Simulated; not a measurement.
# O4SH8Rh2Pt4, PBE: a self-consistent calculation at fixed positions

Program: an electronic-structure code (development build), plane waves with its own PAW datasets. The cell is a stack of two films. It was generated, and needn't be a real material.

## Input

Lengths are in Å, energies in eV and positions fractional. Keys for the starting density, mixing and convergence are left out.

```yaml
crystal:
  lattice:
    - [5.259863, -0.038794, 0.056425]
    - [-0.0364, 4.536042, 0.088467]
    - [0.102281, 0.17091, 9.383793]
  atoms:
    - { symbol: O, position: [0.94975, 0.742775, 0.27777] }
    - { symbol: O, position: [0.464146, 0.747343, 0.269379] }
    - { symbol: O, position: [0.730583, 0.995209, 0.091562] }
    - { symbol: O, position: [0.747625, 0.493221, 0.091301] }
    - { symbol: S, position: [0.73225, 0.734698, 0.181332] }
    - { symbol: H, position: [0.216642, 0.062111, 0.813129] }
    - { symbol: H, position: [0.863632, 0.555426, 0.505157] }
    - { symbol: H, position: [0.878342, 0.032937, 0.504866] }
    - { symbol: H, position: [0.223122, 0.528462, 0.820167] }
    - { symbol: Rh, position: [0.391886, 0.296464, 0.736587] }
    - { symbol: Rh, position: [0.701266, 0.804959, 0.58305] }
    - { symbol: H, position: [0.231687, 0.298625, 0.585012] }
    - { symbol: H, position: [0.877245, 0.785866, 0.726551] }
    - { symbol: H, position: [0.494209, 0.80517, 0.461136] }
    - { symbol: H, position: [0.609786, 0.30301, 0.858731] }
    - { symbol: Pt, position: [0.535995, 0.298688, 0.457695] }
    - { symbol: Pt, position: [0.551073, 0.80621, 0.865456] }
    - { symbol: Pt, position: [0.208032, 0.797534, 0.615349] }
    - { symbol: Pt, position: [0.870707, 0.304521, 0.699224] }
kpoints:
  mp_grid: { grid: [4, 4, 2], shift: [0.5, 0.0, 0.5] }
magnetization:
  spin_polarized: false
scf:
  occupations: { method: fermi_dirac }
  lower_state_search: "off"
hamiltonian:
  pseudopotentials: { kind: paw }
  xc: pbe
basis:
  ecutwfc: 420
```

## Result

- Free energy: -66184.3136 eV per cell, -3483.3849 eV per atom (its zero depends on the PAW datasets)
- Energy extrapolated to zero smearing: -66184.1667 eV per cell
- Valence electrons: 144
- k-points at the start of the run: 16
- Spin: not polarised

Electrons near each atom are the smooth valence density's integral over a sphere (radii in Å: O 0.95, S 1.32, H 0.66, Rh 1.40, Pt 1.40). The spheres may overlap, only waves up to 11 Å⁻¹ are summed, and the values aren't ionic charges.

| Atom | Electrons |
|---|---|
| O 1 | 5.86 |
| O 2 | 5.65 |
| O 3 | 5.94 |
| O 4 | 5.97 |
| S 5 | 10.24 |
| H 6 | 0.69 |
| H 7 | 0.65 |
| H 8 | 0.69 |
| H 9 | 0.65 |
| Rh 10 | 17.02 |
| Rh 11 | 17.07 |
| H 12 | 0.65 |
| H 13 | 0.66 |
| H 14 | 0.66 |
| H 15 | 0.65 |
| Pt 16 | 16.78 |
| Pt 17 | 16.73 |
| Pt 18 | 16.97 |
| Pt 19 | 17.01 |

Long-wave Fourier components of the smooth valence density, as its integral over the cell times exp(-iG·r), in electrons:

| h k l | d, Å | Re | Im |
|---|---|---|---|
| 0 0 1 | 9.377 | -30.4 | 40.5 |
| 1 0 0 | 5.258 | -30.7 | 24.5 |
| 0 0 2 | 4.689 | -13.6 | -24.1 |
| 1 0 1 | 4.630 | 10.6 | -0.25 |
| 1 0 -1 | 4.544 | -7.95 | 11.7 |
| 0 1 0 | 4.533 | -0.01 | 14.0 |
| 0 1 1 | 4.143 | 12.4 | 6.26 |
| 0 1 -1 | 4.022 | -9.23 | 2.71 |
| 1 0 2 | 3.538 | -0.09 | -11.5 |
| 1 0 -2 | 3.462 | -15.6 | 29.8 |
| 1 -1 0 | 3.461 | 1.93 | -1.10 |
| 1 1 0 | 3.407 | -4.63 | 0.90 |
| 0 1 2 | 3.323 | 11.7 | 3.07 |
| 1 -1 -1 | 3.262 | 9.08 | 20.5 |

This state isn't known to be the ground state.
